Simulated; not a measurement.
# FeF6Rb2Ta, a composed functional: a self-consistent calculation at fixed positions

Program: an electronic-structure code (development build), plane waves with its own PAW datasets. The cell is a known structure type with other elements put in, then strained and with its atoms displaced. It was generated, and needn't be a real material.

## Input

Lengths are in Å, energies in eV and positions fractional. Keys for the starting density, mixing and convergence are left out.

```yaml
crystal:
  lattice:
    - [-0.068218, 3.967755, 3.987085]
    - [4.145179, -0.18843, 4.107298]
    - [4.14096, 4.083749, -0.184212]
  atoms:
    - { symbol: Fe, position: [0.938593, 0.022644, 0.035759] }
    - { symbol: F, position: [0.776699, 0.230131, 0.233674] }
    - { symbol: F, position: [0.193278, 0.805246, 0.201667] }
    - { symbol: F, position: [0.247054, 0.802586, 0.725925] }
    - { symbol: F, position: [0.78313, 0.275526, 0.744165] }
    - { symbol: F, position: [0.231391, 0.24824, 0.75044] }
    - { symbol: F, position: [0.80335, 0.747555, 0.163385] }
    - { symbol: Rb, position: [0.233921, 0.266551, 0.24514] }
    - { symbol: Rb, position: [0.780826, 0.73848, 0.696753] }
    - { symbol: Ta, position: [0.473933, 0.539385, 0.454346] }
kpoints:
  mp_grid: { grid: [4, 4, 4], shift: [0.5, 0.0, 0.5] }
magnetization:
  spin_polarized: false
scf:
  occupations: { method: fermi_dirac, width: 0.1006 }
  lower_state_search: "off"
hamiltonian:
  pseudopotentials: { kind: paw }
  xc: { exchange: r2scan, correlation: pbe }
basis:
  ecutwfc: 500
```

## Result

- Free energy: -25843.1586 eV per cell, -2584.3159 eV per atom (its zero depends on the PAW datasets)
- Energy extrapolated to zero smearing: -25843.0123 eV per cell
- Valence electrons: 89
- k-points at the start of the run: 32
- Spin: not polarised

Electrons near each atom are the smooth valence density's integral over a sphere (radii in Å: Fe 1.40, F 0.96, Rb 1.40, Ta 1.40). The spheres may overlap, only waves up to 11 Å⁻¹ are summed, and the values aren't ionic charges.

| Atom | Electrons |
|---|---|
| Fe 1 | 17.39 |
| F 2 | 6.88 |
| F 3 | 6.86 |
| F 4 | 6.74 |
| F 5 | 6.78 |
| F 6 | 6.75 |
| F 7 | 6.83 |
| Rb 8 | 7.52 |
| Rb 9 | 7.54 |
| Ta 10 | 11.06 |

Long-wave Fourier components of the smooth valence density, as its integral over the cell times exp(-iG·r), in electrons:

| h k l | d, Å | Re | Im |
|---|---|---|---|
| 0 1 0 | 4.906 | 7.14 | -0.19 |
| 0 0 1 | 4.899 | 6.87 | -4.85 |
| 1 0 0 | 4.717 | 12.7 | 3.29 |
| 1 1 1 | 4.615 | 10.4 | -1.66 |
| 0 1 1 | 4.176 | 21.7 | -4.22 |
| 1 1 0 | 4.130 | 22.0 | -0.02 |
| 1 0 1 | 4.111 | 22.9 | 4.26 |
| 0 1 -1 | 3.028 | 15.9 | 0.49 |
| 1 0 -1 | 2.961 | 14.6 | 8.66 |
| 1 -1 0 | 2.957 | 14.3 | 3.25 |
| 1 2 1 | 2.913 | 14.8 | -4.06 |
| 1 1 2 | 2.903 | 12.9 | 5.07 |
| 2 1 1 | 2.812 | 14.5 | 4.50 |
| 1 1 -1 | 2.552 | -1.17 | 8.79 |

This state isn't known to be the ground state.
